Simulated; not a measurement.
# FeCoPt, PBE: a self-consistent calculation at fixed positions

Program: an electronic-structure code (development build), plane waves with its own PAW datasets. The cell is a known structure type with other elements put in, at an estimated volume, with no exact symmetry. It was generated, and needn't be a real material.

## Input

Lengths are in Å, energies in eV and positions fractional. Keys for the starting density, mixing and convergence are left out.

```yaml
crystal:
  lattice:
    - [2.65093773, 0.09025337, -0.08424697]
    - [-1.35565121, 2.30277305, 0.07768472]
    - [0.10368111, 0.07984108, 6.36189979]
  atoms:
    - { symbol: Fe, position: [0.013397376, 0.973963878, 0.994657203], spin: 3.22, spin_axis: [0.0, 0.0, 1.0] }
    - { symbol: Co, position: [0.328677881, 0.687273724, 0.329248769], spin: 2.42, spin_axis: [0.96833, 0.0, -0.24969] }
    - { symbol: Pt, position: [0.681329281, 0.342598204, 0.671612781] }
kpoints:
  mp_grid: { grid: [8, 8, 3], shift: [0.0, 0.5, 0.0] }
magnetization:
  noncollinear: true
  spin_orbit: false
scf:
  occupations: { method: fermi_dirac }
hamiltonian:
  pseudopotentials: { kind: paw }
  xc: pbe
basis:
  ecutwfc: 420
```

## Result

The moments were held by a constraint that the input above leaves out: spin_locking {"lock_directions": true}.

- Free energy: -22129.3662 eV per cell, -7376.4554 eV per atom (its zero depends on the PAW datasets)
- Energy extrapolated to zero smearing: -22129.2978 eV per cell
- Valence electrons: 51
- k-points at the start of the run: 96
- Spin: spinor wavefunctions
- Total spin moment of the cell: about (1.6, 0.0, 2.5) μB

Electrons near each atom are the smooth valence density's integral over a sphere (radii in Å: Fe 1.40, Co 1.39, Pt 1.40). The spheres may overlap, only waves up to 11 Å⁻¹ are summed, and the values aren't ionic charges. The spin moments are the program's own, under a smooth weight round each atom that overlaps its neighbours', so an atom can show some of a neighbour's spin and they needn't add up to the total.

| Atom | Electrons | Spin moment (x, y, z), μB |
|---|---|---|
| Fe 1 | 15.75 | 0.00, 0.00, 2.60 |
| Co 2 | 16.61 | 1.57, 0.00, -0.40 |
| Pt 3 | 17.33 | 0.08, 0.00, 0.16 |

Long-wave Fourier components of the smooth valence density, as its integral over the cell times exp(-iG·r), in electrons:

| h k l | d, Å | Re | Im |
|---|---|---|---|
| 0 0 1 | 6.360 | -0.37 | 0.68 |
| 0 0 2 | 3.180 | -1.59 | 2.15 |
| 0 1 0 | 2.347 | 0.86 | 4.70 |
| 1 0 0 | 2.331 | 1.06 | -2.91 |
| 1 -1 0 | 2.289 | -1.72 | -0.78 |
| 0 1 1 | 2.222 | 26.8 | 0.06 |
| 1 0 1 | 2.188 | -1.00 | 2.24 |
| 1 0 -1 | 2.188 | 26.6 | -1.48 |
| 0 1 -1 | 2.182 | -0.96 | -0.32 |
| 1 -1 -1 | 2.172 | 1.14 | -5.62 |
| 1 -1 1 | 2.135 | 25.6 | -0.50 |
| 0 0 3 | 2.120 | 25.7 | 1.01 |
| 0 1 2 | 1.914 | 0.32 | -0.33 |
| 1 -1 -2 | 1.882 | 22.1 | -1.31 |
